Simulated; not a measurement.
# NaWO3, a composed functional: a self-consistent calculation at fixed positions

Program: an electronic-structure code (development build), plane waves with its own PAW datasets. The cell matches entry 4124869 of the Crystallography Open Database, at 1.032 times its volume per atom.

## Input

Lengths are in Å, energies in eV and positions fractional. Keys for the starting density, mixing and convergence are left out.

```yaml
crystal:
  lattice:
    - [3.90115964, 0.0, 0.0]
    - [0.0, 3.90115964, 0.0]
    - [0.0, 0.0, 3.90115964]
  atoms:
    - { symbol: Na, position: [0.0, 0.0, 0.0] }
    - { symbol: W, position: [0.5, 0.5, 0.5] }
    - { symbol: O, position: [0.5, 0.5, 0.0] }
    - { symbol: O, position: [0.0, 0.5, 0.5] }
    - { symbol: O, position: [0.5, 0.0, 0.5] }
kpoints:
  mp_grid: { grid: [5, 5, 5], shift: [0.0, 0.0, 0.0] }
magnetization:
  spin_polarized: false
scf:
  occupations: { method: fermi_dirac }
  lower_state_search: "off"
hamiltonian:
  pseudopotentials: { kind: paw }
  xc: { exchange: { rpbe: 0.18, slater: 0.82 }, correlation: pbesol }
basis:
  ecutwfc: 420
```

## Result

- Free energy: -13246.1382 eV per cell, -2649.2276 eV per atom (its zero depends on the PAW datasets)
- Energy extrapolated to zero smearing: -13246.1107 eV per cell
- Valence electrons: 41
- k-points at the start of the run: 10
- Spin: not polarised

Electrons near each atom are the smooth valence density's integral over a sphere (radii in Å: Na 1.40, W 1.40, O 0.95). The spheres may overlap, only waves up to 11 Å⁻¹ are summed, and the values aren't ionic charges.

| Atom | Electrons |
|---|---|
| Na 1 | 8.24 |
| W 2 | 13.35 |
| O 3 | 5.74 |
| O 4 | 5.74 |
| O 5 | 5.74 |

Long-wave Fourier components of the smooth valence density, as its integral over the cell times exp(-iG·r), in electrons:

| h k l | d, Å | Re | Im |
|---|---|---|---|
| 0 0 1 | 3.901 | -6.88 | 0.00 |
| 0 1 0 | 3.901 | -6.88 | 0.00 |
| 1 0 0 | 3.901 | -6.88 | 0.00 |
| 0 1 1 | 2.759 | 8.68 | 0.00 |
| 0 1 -1 | 2.759 | 8.68 | 0.00 |
| 1 0 1 | 2.759 | 8.68 | 0.00 |
| 1 0 -1 | 2.759 | 8.68 | 0.00 |
| 1 1 0 | 2.759 | 8.68 | 0.00 |
| 1 -1 0 | 2.759 | 8.68 | 0.00 |
| 1 1 1 | 2.252 | 11.3 | 0.00 |
| 1 1 -1 | 2.252 | 11.3 | 0.00 |
| 1 -1 1 | 2.252 | 11.3 | 0.00 |
| 1 -1 -1 | 2.252 | 11.3 | 0.00 |
| 0 0 2 | 1.951 | 17.6 | 0.00 |

This state isn't known to be the ground state.
